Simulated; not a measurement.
# Os2F6, r2SCAN with spin-orbit coupling: a self-consistent calculation at fixed positions

Program: an electronic-structure code (development build), plane waves with its own PAW datasets. The cell is a known structure type with other elements put in, then strained and with its atoms displaced. It was generated, and needn't be a real material.

## Input

Lengths are in Å, energies in eV and positions fractional. Keys for the starting density, mixing and convergence are left out.

```yaml
crystal:
  lattice:
    - [0.043493, -2.846589, 4.060528]
    - [2.242685, -1.633746, -4.027932]
    - [3.154132, 1.621178, 4.076669]
  atoms:
    - { symbol: Os, position: [0.994908, 0.999341, 0.994829] }
    - { symbol: Os, position: [0.519572, 0.48116, 0.474557] }
    - { symbol: F, position: [0.404968, 0.905987, 0.77602] }
    - { symbol: F, position: [0.110254, 0.25745, 0.745687] }
    - { symbol: F, position: [0.769537, 0.61539, 0.760504] }
    - { symbol: F, position: [0.60348, 0.102416, 0.246298] }
    - { symbol: F, position: [0.907828, 0.755422, 0.251746] }
    - { symbol: F, position: [0.234958, 0.414412, 0.241894] }
kpoints:
  mp_grid: { grid: [4, 5, 4], shift: [0.5, 0.0, 0.5] }
magnetization:
  noncollinear: true
  spin_orbit: true
scf:
  occupations: { method: gaussian, width: 0.1523 }
hamiltonian:
  pseudopotentials: { kind: paw_fr }
  xc: r2scan
basis:
  ecutwfc: 500
```

## Result

- Free energy: -27597.8547 eV per cell, -3449.7318 eV per atom (its zero depends on the PAW datasets)
- Energy extrapolated to zero smearing: -27597.8364 eV per cell
- Valence electrons: 74
- k-points at the start of the run: 40
- Spin: spinor wavefunctions, with every site's spin moment under 0.01 μB

Electrons near each atom are the smooth valence density's integral over a sphere (radii in Å: Os 1.40, F 0.96). The spheres may overlap, only waves up to 11 Å⁻¹ are summed, and the values aren't ionic charges.

| Atom | Electrons |
|---|---|
| Os 1 | 15.38 |
| Os 2 | 15.14 |
| F 3 | 6.76 |
| F 4 | 6.79 |
| F 5 | 6.82 |
| F 6 | 6.90 |
| F 7 | 6.80 |
| F 8 | 6.76 |

Long-wave Fourier components of the smooth valence density, as its integral over the cell times exp(-iG·r), in electrons:

| h k l | d, Å | Re | Im |
|---|---|---|---|
| 0 0 1 | 4.595 | 1.81 | -1.58 |
| 1 0 0 | 4.156 | 1.32 | 1.41 |
| 0 1 0 | 4.092 | 0.10 | -0.62 |
| 1 -1 1 | 4.052 | -0.17 | 2.49 |
| 1 0 1 | 3.676 | 22.2 | 0.38 |
| 0 1 -1 | 3.657 | 23.3 | -0.42 |
| 1 -1 0 | 3.601 | 21.6 | -1.82 |
| 1 0 -1 | 2.707 | 13.1 | -2.22 |
| 1 -1 2 | 2.679 | 16.2 | -0.28 |
| 0 1 1 | 2.678 | 14.4 | 3.35 |
| 1 1 0 | 2.515 | -0.65 | 1.68 |
| 2 -1 1 | 2.478 | 3.07 | -0.32 |
| 1 -2 1 | 2.445 | -1.73 | -1.65 |
| 0 1 -2 | 2.328 | 2.17 | -0.41 |

A later search on this cell and these settings reached a state 8.2 meV per atom lower, so the state above isn't the ground state.
